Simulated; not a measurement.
# Sb2Na4, r2SCAN: a self-consistent calculation at fixed positions

Program: an electronic-structure code (development build), plane waves with its own PAW datasets. The cell is a known structure type with other elements put in, then strained and with its atoms displaced. It was generated, and needn't be a real material.

## Input

Lengths are in Å, energies in eV and positions fractional. Keys for the starting density, mixing and convergence are left out.

```yaml
crystal:
  lattice:
    - [4.224985, 0.03884, 0.203501]
    - [-2.078856, 3.776791, -0.14015]
    - [0.457682, -0.099722, 10.142417]
  atoms:
    - { symbol: Sb, position: [0.334772, 0.645321, 0.237852] }
    - { symbol: Sb, position: [0.676872, 0.33716, 0.755996] }
    - { symbol: Na, position: [0.326095, 0.682713, 0.754965] }
    - { symbol: Na, position: [0.6521, 0.314757, 0.250411] }
    - { symbol: Na, position: [0.014464, 0.002926, 0.000396] }
    - { symbol: Na, position: [0.994332, 0.006912, 0.505942] }
kpoints:
  mp_grid: { grid: [5, 5, 2], shift: [0.0, 0.0, 0.0] }
magnetization:
  spin_polarized: false
scf:
  occupations: { method: gaussian, width: 0.0793 }
  lower_state_search: "off"
hamiltonian:
  pseudopotentials: { kind: paw }
  xc: r2scan
basis:
  ecutwfc: 500
```

## Result

- Free energy: -18951.0769 eV per cell, -3158.5128 eV per atom (its zero depends on the PAW datasets)
- Energy extrapolated to zero smearing: -18951.0741 eV per cell
- Valence electrons: 66
- k-points at the start of the run: 26
- Spin: not polarised

Electrons near each atom are the smooth valence density's integral over a sphere (radii in Å: Sb 1.40, Na 1.40). The spheres may overlap, only waves up to 11 Å⁻¹ are summed, and the values aren't ionic charges.

| Atom | Electrons |
|---|---|
| Sb 1 | 13.23 |
| Sb 2 | 13.24 |
| Na 3 | 8.80 |
| Na 4 | 8.80 |
| Na 5 | 8.19 |
| Na 6 | 8.16 |

Long-wave Fourier components of the smooth valence density, as its integral over the cell times exp(-iG·r), in electrons:

| h k l | d, Å | Re | Im |
|---|---|---|---|
| 0 0 1 | 10.107 | 1.89 | 0.33 |
| 0 0 2 | 5.053 | -24.5 | -1.05 |
| 0 1 0 | 3.795 | -3.39 | -1.16 |
| 1 0 0 | 3.713 | -3.03 | -0.53 |
| 1 -1 0 | 3.652 | -3.26 | 0.42 |
| 0 1 -1 | 3.578 | -4.63 | -0.38 |
| 1 0 1 | 3.569 | -6.59 | 0.29 |
| 1 -1 1 | 3.540 | 5.89 | -2.62 |
| 0 1 1 | 3.528 | 3.04 | 1.72 |
| 1 0 -1 | 3.407 | 4.80 | -3.08 |
| 0 0 3 | 3.369 | -3.82 | 0.56 |
| 1 -1 -1 | 3.339 | -6.44 | 1.55 |
| 1 0 2 | 3.100 | 27.5 | -0.65 |
| 1 -1 2 | 3.097 | 30.8 | -0.83 |

This state isn't known to be the ground state.
